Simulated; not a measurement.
# NaO3Fe2, a composed functional: a self-consistent calculation at fixed positions

Program: an electronic-structure code (development build), plane waves with its own PAW datasets. The cell is strained, with displaced atoms. It was generated, and needn't be a real material.

## Input

Lengths are in Å, energies in eV and positions fractional. Keys for the starting density, mixing and convergence are left out.

```yaml
crystal:
  lattice:
    - [3.09909, -0.080569, 0.037879]
    - [-1.61932, 2.668903, -0.00838]
    - [0.096693, 0.031125, 7.476783]
  atoms:
    - { symbol: Na, position: [0.992847, 0.991982, 0.503124] }
    - { symbol: O, position: [0.327912, 0.655979, 0.66422] }
    - { symbol: O, position: [0.68282, 0.341943, 0.334314] }
    - { symbol: O, position: [0.054014, 0.037673, 0.992733] }
    - { symbol: Fe, position: [0.296676, 0.651034, 0.171982], spin: 4.0 }
    - { symbol: Fe, position: [0.672291, 0.328629, 0.831741], spin: 4.0 }
kpoints:
  mp_grid: { grid: [4, 4, 1], shift: [0, 0, 0] }
magnetization:
  spin_polarized: true
scf:
  occupations: { method: fermi_dirac }
hamiltonian:
  pseudopotentials: { kind: paw }
  xc:
    exchange: pbe
    correlation: pbe
    exx: [{ coeff: 0.207, omega: 0.838 }, { coeff: 0.085 }]
basis:
  ecutwfc: 420
```

## Result

The hybrid ran on the mesh above. Its free energy and density were then corrected to a 7×7×3 mesh, by adding the change that a PBE run showed between the two meshes.

- Free energy: -12147.2312 eV per cell, -2024.5385 eV per atom (its zero depends on the PAW datasets)
- Valence electrons: 59
- k-points at the start of the run: 10
- Spin: collinear
- Total spin moment of the cell: about 9.0 μB

Electrons near each atom are the smooth valence density's integral over a sphere (radii in Å: Na 1.40, O 0.95, Fe 1.40). The spheres may overlap, only waves up to 11 Å⁻¹ are summed, and the values aren't ionic charges. The spin moments are the program's own, from other spheres that don't overlap.

| Atom | Electrons | Spin moment, μB |
|---|---|---|
| Na 1 | 9.05 | 0.00 |
| O 2 | 5.68 | 0.37 |
| O 3 | 5.69 | 0.35 |
| O 4 | 5.73 | 0.31 |
| Fe 5 | 15.33 | 3.63 |
| Fe 6 | 15.38 | 3.71 |

Long-wave Fourier components of the smooth valence density, as its integral over the cell times exp(-iG·r), in electrons:

| h k l | d, Å | Re | Im |
|---|---|---|---|
| 0 0 1 | 7.475 | 5.65 | 0.23 |
| 0 0 2 | 3.737 | -6.01 | 0.41 |
| 1 -1 0 | 2.730 | -6.08 | -0.71 |
| 0 1 0 | 2.626 | -5.24 | -1.38 |
| 1 0 0 | 2.607 | -1.30 | -1.71 |
| 1 -1 1 | 2.579 | 2.66 | 0.26 |
| 1 -1 -1 | 2.550 | -14.5 | -1.98 |
| 0 0 3 | 2.492 | -14.5 | 1.71 |
| 0 1 1 | 2.485 | 3.99 | -0.46 |
| 1 0 1 | 2.482 | -14.4 | -3.23 |
| 0 1 -1 | 2.470 | -14.5 | -3.02 |
| 1 0 -1 | 2.442 | 5.59 | -0.30 |
| 1 -1 2 | 2.223 | 34.5 | -0.32 |
| 1 -1 -2 | 2.186 | -1.22 | -0.74 |

This state isn't known to be the ground state.
